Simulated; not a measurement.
# Na2F22Zr4Pd2, a composed functional: a self-consistent calculation at fixed positions

Program: an electronic-structure code (development build), plane waves with its own PAW datasets. The cell is a slab in vacuum. It was generated, and needn't be a real material.

## Input

Lengths are in Å, energies in eV and positions fractional. Keys for the starting density, mixing and convergence are left out.

```yaml
crystal:
  lattice:
    - [5.505553, 0.0, 0.0]
    - [-1.46231, -5.462633, 0.0]
    - [0.0, 0.0, 30.37576159]
  atoms:
    - { symbol: Na, position: [0.255545, 0.829321, 0.40157397] }
    - { symbol: Na, position: [0.663398, 0.505264, 0.63889161] }
    - { symbol: F, position: [0.651747, 0.477623, 0.48651008] }
    - { symbol: F, position: [0.053006, 0.14617, 0.72017163] }
    - { symbol: F, position: [0.819586, 0.178174, 0.32275784] }
    - { symbol: F, position: [0.257911, 0.87387, 0.55577517] }
    - { symbol: F, position: [0.540976, 0.477449, 0.28278672] }
    - { symbol: F, position: [0.935643, 0.152684, 0.5228318] }
    - { symbol: F, position: [0.333211, 0.104949, 0.3294434] }
    - { symbol: F, position: [0.743706, 0.783428, 0.57001388] }
    - { symbol: F, position: [0.151335, 0.528396, 0.4722764] }
    - { symbol: F, position: [0.558129, 0.224108, 0.71246537] }
    - { symbol: Zr, position: [0.847336, 0.252939, 0.45400092] }
    - { symbol: Zr, position: [0.24109, 0.936011, 0.6968253] }
    - { symbol: Zr, position: [0.635403, 0.383516, 0.34701861] }
    - { symbol: Zr, position: [0.051317, 0.080886, 0.5836477] }
    - { symbol: Pd, position: [0.035427, 0.976699, 0.27982838], spin: 1.0 }
    - { symbol: Pd, position: [0.456689, 0.654411, 0.52476526], spin: 1.0 }
    - { symbol: F, position: [0.585204, 0.167547, 0.39990069] }
    - { symbol: F, position: [0.999145, 0.845014, 0.63930658] }
    - { symbol: F, position: [0.911374, 0.493252, 0.40367225] }
    - { symbol: F, position: [0.327979, 0.177824, 0.63985625] }
    - { symbol: F, position: [0.580327, 0.946134, 0.47360665] }
    - { symbol: F, position: [0.985964, 0.640421, 0.7104884] }
    - { symbol: F, position: [0.922877, 0.695892, 0.33207713] }
    - { symbol: F, position: [0.312761, 0.390524, 0.56612603] }
    - { symbol: F, position: [0.019466, 0.038004, 0.42404266] }
    - { symbol: F, position: [0.434868, 0.74624, 0.66676079] }
    - { symbol: F, position: [0.473817, 0.57729, 0.37933618] }
    - { symbol: F, position: [0.887813, 0.278521, 0.61479482] }
kpoints:
  mp_grid: { grid: [4, 4, 1], shift: [0.5, 0.0, 0.0] }
magnetization:
  spin_polarized: true
scf:
  occupations: { method: gaussian, width: 0.1536 }
hamiltonian:
  pseudopotentials: { kind: paw }
  xc: { exchange: pbe, correlation: vwn5 }
efield:
  axis: 3
  dipole_correction: true
basis:
  ecutwfc: 420
```

## Result

- Free energy: -51982.9908 eV per cell, -1732.7664 eV per atom (its zero depends on the PAW datasets)
- Energy extrapolated to zero smearing: -51982.9279 eV per cell
- Valence electrons: 256
- k-points at the start of the run: 8
- Spin: collinear

Electrons near each atom are the smooth valence density's integral over a sphere (radii in Å: Na 1.40, F 0.96, Zr 1.40, Pd 1.40). The spheres may overlap, only waves up to 11 Å⁻¹ are summed, and the values aren't ionic charges. The spin moments are the program's own, from other spheres that don't overlap.

| Atom | Electrons | Spin moment, μB |
|---|---|---|
| Na 1 | 8.43 | 0.00 |
| Na 2 | 8.39 | 0.00 |
| F 3 | 6.75 | 0.05 |
| F 4 | 6.72 | -0.07 |
| F 5 | 6.80 | 0.03 |
| F 6 | 6.76 | 0.05 |
| F 7 | 6.68 | 0.01 |
| F 8 | 6.78 | 0.00 |
| F 9 | 6.74 | 0.07 |
| F 10 | 6.75 | 0.10 |
| F 11 | 6.73 | 0.06 |
| F 12 | 6.62 | -0.18 |
| Zr 13 | 10.31 | 0.01 |
| Zr 14 | 10.55 | 0.00 |
| Zr 15 | 10.80 | 0.00 |
| Zr 16 | 10.53 | 0.01 |
| Pd 17 | 16.68 | 0.97 |
| Pd 18 | 17.14 | 1.04 |
| F 19 | 6.83 | 0.00 |
| F 20 | 6.78 | 0.00 |
| F 21 | 6.80 | 0.00 |
| F 22 | 6.76 | 0.00 |
| F 23 | 6.74 | 0.04 |
| F 24 | 6.73 | -0.01 |
| F 25 | 6.72 | 0.08 |
| F 26 | 6.79 | 0.07 |
| F 27 | 6.76 | 0.00 |
| F 28 | 6.77 | -0.01 |
| F 29 | 6.81 | 0.00 |
| F 30 | 6.79 | 0.00 |

Long-wave Fourier components of the smooth valence density, as its integral over the cell times exp(-iG·r), in electrons:

| h k l | d, Å | Re | Im |
|---|---|---|---|
| 0 0 1 | 30.376 | -170 | -2.39 |
| 0 0 2 | 15.188 | 12.1 | -0.14 |
| 0 0 3 | 10.125 | 51.9 | 4.29 |
| 0 0 4 | 7.594 | -6.24 | -5.20 |
| 0 0 5 | 6.075 | -34.0 | 4.61 |
| 0 1 0 | 5.463 | 12.0 | -6.02 |
| 0 1 1 | 5.376 | -5.71 | 4.34 |
| 0 1 -1 | 5.376 | 7.79 | -2.02 |
| 1 0 0 | 5.318 | 9.16 | 0.16 |
| 1 0 1 | 5.239 | 18.4 | -3.89 |
| 1 0 -1 | 5.239 | -15.5 | -2.06 |
| 0 1 2 | 5.140 | -8.00 | -0.66 |
| 0 1 -2 | 5.140 | -30.3 | 14.7 |
| 0 0 6 | 5.063 | 8.56 | -5.89 |

This state isn't known to be the ground state.
